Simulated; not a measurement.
# Ti2Er2Ge2, PBE: a self-consistent calculation at fixed positions

Program: an electronic-structure code (development build), plane waves with its own PAW datasets. The cell is a known structure type with other elements put in, at an estimated volume. It was generated, and needn't be a real material.

## Input

Lengths are in Å, energies in eV and positions fractional. Keys for the starting density, mixing and convergence are left out.

```yaml
crystal:
  lattice:
    - [3.94908748, 0.0, 0.0]
    - [0.0, 3.94908748, 0.0]
    - [0.0, 0.0, 7.55093855]
  atoms:
    - { symbol: Ti, position: [0.75, 0.25, 0.0], spin: 1, spin_axis: [0.0, 0.0, 1.0] }
    - { symbol: Ti, position: [0.25, 0.75, 0.0], spin: -1, spin_axis: [0.0, 0.0, 1.0] }
    - { symbol: Er, position: [0.25, 0.25, 0.65], spin: 3, spin_axis: [0.0, 0.0, 1.0] }
    - { symbol: Er, position: [0.75, 0.75, 0.35], spin: -3, spin_axis: [0.0, 0.0, 1.0] }
    - { symbol: Ge, position: [0.25, 0.25, 0.222] }
    - { symbol: Ge, position: [0.75, 0.75, 0.778] }
kpoints:
  mp_grid: { grid: [5, 5, 3], shift: [0.5, 0.5, 0.0] }
magnetization:
  noncollinear: true
  spin_orbit: false
scf:
  occupations: { method: gaussian, width: 0.0125 }
hamiltonian:
  pseudopotentials: { kind: paw }
  xc: pbe
basis:
  ecutwfc: 420
```

## Result

- Free energy: -37766.9081 eV per cell, -6294.4847 eV per atom (its zero depends on the PAW datasets)
- Energy extrapolated to zero smearing: -37766.9073 eV per cell
- Valence electrons: 96
- k-points at the start of the run: 18
- Spin: spinor wavefunctions
- Total spin moment of the cell: about (0.0, 0.0, 0.0) μB

Electrons near each atom are the smooth valence density's integral over a sphere (radii in Å: Ti 1.40, Er 1.40, Ge 1.40). The spheres may overlap, only waves up to 11 Å⁻¹ are summed, and the values aren't ionic charges. The spin moments are the program's own, under a smooth weight round each atom that overlaps its neighbours', so an atom can show some of a neighbour's spin and they needn't add up to the total.

| Atom | Electrons | Spin moment (x, y, z), μB |
|---|---|---|
| Ti 1 | 11.18 | 0.00, 0.00, 0.00 |
| Ti 2 | 11.18 | 0.00, 0.00, 0.00 |
| Er 3 | 19.94 | 0.00, 0.00, 2.52 |
| Er 4 | 19.94 | 0.00, 0.00, -2.52 |
| Ge 5 | 13.33 | 0.00, 0.00, 0.00 |
| Ge 6 | 13.33 | 0.00, 0.00, 0.00 |

Long-wave Fourier components of the smooth valence density, as its integral over the cell times exp(-iG·r), in electrons:

| h k l | d, Å | Re | Im |
|---|---|---|---|
| 0 0 1 | 7.551 | 2.76 | 0.00 |
| 0 0 2 | 3.776 | -13.7 | 0.00 |
| 0 1 1 | 3.499 | 4.87 | 0.00 |
| 0 1 -1 | 3.499 | -4.87 | 0.00 |
| 1 0 1 | 3.499 | 4.87 | 0.00 |
| 1 0 -1 | 3.499 | -4.87 | 0.00 |
| 1 1 0 | 2.792 | -32.5 | 0.00 |
| 1 -1 0 | 2.792 | 32.5 | 0.00 |
| 0 1 2 | 2.729 | -32.0 | 0.00 |
| 0 1 -2 | 2.729 | 32.0 | 0.00 |
| 1 0 2 | 2.729 | -32.0 | 0.00 |
| 1 0 -2 | 2.729 | 32.0 | 0.00 |
| 1 1 1 | 2.619 | 25.3 | 0.00 |
| 1 1 -1 | 2.619 | 25.3 | 0.00 |

This state isn't known to be the ground state. An open f shell has many self-consistent states, and a run often ends in a higher one.
